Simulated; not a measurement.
# SrFe2As2, r2SCAN: a self-consistent calculation at fixed positions

Program: an electronic-structure code (development build), plane waves with its own PAW datasets. The cell is a slab in vacuum. It was generated, and needn't be a real material.

## Input

Lengths are in Å, energies in eV and positions fractional. Keys for the starting density, mixing and convergence are left out.

```yaml
crystal:
  lattice:
    - [3.791599, 0.0, 0.0]
    - [2.116385, -8.331842, 0.0]
    - [0.0, 0.0, 18.48478801]
  atoms:
    - { symbol: Sr, position: [0.081558, 0.824489, 0.49971122] }
    - { symbol: Fe, position: [0.84415, 0.259153, 0.54016243], spin: 4.0 }
    - { symbol: Fe, position: [0.252892, 0.430581, 0.45983757], spin: -4.0 }
    - { symbol: As, position: [0.416905, 0.145102, 0.48397677] }
    - { symbol: As, position: [0.722447, 0.530076, 0.5124133] }
kpoints:
  mp_grid: { grid: [5, 2, 1], shift: [0.0, 0.0, 0.0] }
magnetization:
  spin_polarized: true
scf:
  occupations: { method: fermi_dirac }
hamiltonian:
  pseudopotentials: { kind: paw }
  xc: r2scan
efield:
  axis: 3
  dipole_correction: true
basis:
  ecutwfc: 500
```

## Result

- Free energy: -22255.0593 eV per cell, -4451.0119 eV per atom (its zero depends on the PAW datasets)
- Energy extrapolated to zero smearing: -22255.0287 eV per cell
- Valence electrons: 72
- k-points at the start of the run: 6
- Spin: collinear
- Total spin moment of the cell: about 0.0 μB

Electrons near each atom are the smooth valence density's integral over a sphere (radii in Å: Sr 1.40, Fe 1.40, As 1.40). The spheres may overlap, only waves up to 11 Å⁻¹ are summed, and the values aren't ionic charges. The spin moments are the program's own, from other spheres that don't overlap.

| Atom | Electrons | Spin moment, μB |
|---|---|---|
| Sr 1 | 7.98 | 0.00 |
| Fe 2 | 15.50 | 2.88 |
| Fe 3 | 15.58 | -2.79 |
| As 4 | 14.28 | -0.03 |
| As 5 | 14.48 | 0.01 |

Long-wave Fourier components of the smooth valence density, as its integral over the cell times exp(-iG·r), in electrons:

| h k l | d, Å | Re | Im |
|---|---|---|---|
| 0 0 1 | 18.485 | -69.9 | -0.36 |
| 0 0 2 | 9.242 | 63.9 | 0.68 |
| 0 1 0 | 8.332 | -16.1 | -22.6 |
| 0 1 1 | 7.596 | 16.3 | 22.9 |
| 0 1 -1 | 7.596 | 14.6 | 20.4 |
| 0 1 2 | 6.189 | -15.3 | -21.3 |
| 0 1 -2 | 6.189 | -12.3 | -16.9 |
| 0 0 3 | 6.162 | -55.2 | -0.93 |
| 0 1 3 | 4.954 | 13.2 | 18.1 |
| 0 1 -3 | 4.954 | 9.36 | 12.5 |
| 0 0 4 | 4.621 | 44.9 | 1.11 |
| 0 2 0 | 4.166 | 0.11 | 0.08 |
| 0 2 1 | 4.064 | 1.08 | -3.96 |
| 0 2 -1 | 4.064 | -1.52 | 4.30 |

This state isn't known to be the ground state.
